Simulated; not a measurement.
# O, a composed functional: a self-consistent calculation at fixed positions

Program: an electronic-structure code (development build), plane waves with its own PAW datasets. The system is an isolated atom, molecule or cluster in a periodic box.

## Input

Lengths are in Å, energies in eV and positions fractional. Keys for the starting density, mixing and convergence are left out.

```yaml
crystal:
  lattice:
    - [9.839345, 0.0, 0.0]
    - [0.0, 8.269493, 0.0]
    - [0.0, 0.0, 11.324395]
  atoms:
    - { symbol: O, position: [0.122417, 0.477018, 0.121538] }
kpoints:
  mp_grid: { grid: [1, 1, 1], shift: [0.0, 0.0, 0.0] }
magnetization:
  spin_polarized: false
scf:
  occupations: { method: cold, width: 0.0371 }
  lower_state_search: "off"
hamiltonian:
  pseudopotentials: { kind: paw }
  xc: { exchange: { slater: 0.59, pbe: 0.41 }, correlation: lda }
basis:
  ecutwfc: 420
```

## Result

- Free energy: -555.6861 eV per cell, -555.6861 eV per atom (its zero depends on the PAW datasets)
- Energy extrapolated to zero smearing: -555.6770 eV per cell
- Valence electrons: 6
- k-points at the start of the run: 1
- Spin: not polarised

Electrons near each atom are the smooth valence density's integral over a sphere (radii in Å: O 0.95). The spheres may overlap, only waves up to 11 Å⁻¹ are summed, and the values aren't ionic charges.

| Atom | Electrons |
|---|---|
| O 1 | 5.00 |

Long-wave Fourier components of the smooth valence density, as its integral over the cell times exp(-iG·r), in electrons:

| h k l | d, Å | Re | Im |
|---|---|---|---|
| 0 0 1 | 11.324 | 4.22 | -4.04 |
| 1 0 0 | 9.839 | 4.15 | -4.02 |
| 0 1 0 | 8.270 | -5.64 | -0.82 |
| 1 0 1 | 7.427 | 0.21 | -5.62 |
| 1 0 -1 | 7.427 | 5.63 | -0.03 |
| 0 1 1 | 6.678 | -4.51 | 3.22 |
| 0 1 -1 | 6.678 | -3.41 | -4.37 |
| 1 1 0 | 6.331 | -4.46 | 3.21 |
| 1 -1 0 | 6.331 | -3.36 | 4.35 |
| 0 0 2 | 5.662 | 0.23 | -5.38 |
| 1 1 1 | 5.526 | -0.97 | 5.26 |
| 1 1 -1 | 5.526 | -5.30 | -0.74 |
| 1 -1 1 | 5.526 | 0.57 | 5.32 |
| 1 -1 -1 | 5.526 | -5.29 | 0.80 |

This state isn't known to be the ground state.
